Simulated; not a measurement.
# C2Ge4Hg, PBE: a self-consistent calculation at fixed positions

Program: an electronic-structure code (development build), plane waves with its own PAW datasets. The cell is a known structure type with other elements put in, then strained and with its atoms displaced. It was generated, and needn't be a real material.

## Input

Lengths are in Å, energies in eV and positions fractional. Keys for the starting density, mixing and convergence are left out.

```yaml
crystal:
  lattice:
    - [-0.018226, 5.106045, 0.083143]
    - [5.116454, -0.018226, 0.003154]
    - [2.545933, 2.46006, -5.121125]
  atoms:
    - { symbol: C, position: [0.764079, 0.254198, 0.503118] }
    - { symbol: Ge, position: [0.377827, 0.399169, 0.73784] }
    - { symbol: Ge, position: [0.61895, 0.134936, 0.258989] }
    - { symbol: Ge, position: [0.875244, 0.887203, 0.752625] }
    - { symbol: Ge, position: [0.108915, 0.620051, 0.259718] }
    - { symbol: Hg, position: [0.998983, 0.991246, 0.994478] }
    - { symbol: C, position: [0.50121, 0.501741, 0.998354] }
kpoints:
  mp_grid: { grid: [4, 4, 4], shift: [0.0, 0.0, 0.5] }
magnetization:
  spin_polarized: false
scf:
  occupations: { method: fermi_dirac }
  lower_state_search: "off"
hamiltonian:
  pseudopotentials: { kind: paw }
  xc: pbe
basis:
  ecutwfc: 420
```

## Result

- Free energy: -31485.0271 eV per cell, -4497.8610 eV per atom (its zero depends on the PAW datasets)
- Energy extrapolated to zero smearing: -31484.9814 eV per cell
- Valence electrons: 84
- k-points at the start of the run: 32
- Spin: not polarised

Electrons near each atom are the smooth valence density's integral over a sphere (radii in Å: C 1.06, Ge 1.40, Hg 1.40). The spheres may overlap, only waves up to 11 Å⁻¹ are summed, and the values aren't ionic charges.

| Atom | Electrons |
|---|---|
| C 1 | 3.53 |
| Ge 2 | 12.88 |
| Ge 3 | 12.90 |
| Ge 4 | 13.40 |
| Ge 5 | 13.11 |
| Hg 6 | 19.49 |
| C 7 | 3.47 |

Long-wave Fourier components of the smooth valence density, as its integral over the cell times exp(-iG·r), in electrons:

| h k l | d, Å | Re | Im |
|---|---|---|---|
| 0 0 1 | 5.162 | 14.6 | 0.69 |
| 1 0 0 | 4.636 | 13.5 | 4.00 |
| 0 1 0 | 4.587 | 11.4 | -2.32 |
| 0 1 1 | 4.582 | 12.4 | 5.52 |
| 1 0 1 | 4.517 | 13.5 | -2.31 |
| 1 -1 0 | 3.626 | 14.2 | -0.09 |
| 1 1 1 | 3.600 | 14.2 | 3.61 |
| 1 -1 -1 | 2.999 | 21.3 | -39.3 |
| 1 1 0 | 2.987 | 18.4 | 38.5 |
| 1 -1 1 | 2.937 | 13.8 | 37.3 |
| 1 1 2 | 2.921 | 14.2 | -36.4 |
| 1 0 -1 | 2.897 | 9.88 | -1.50 |
| 0 1 -1 | 2.857 | 11.6 | 2.89 |
| 0 1 2 | 2.854 | 9.33 | 0.51 |

This state isn't known to be the ground state.
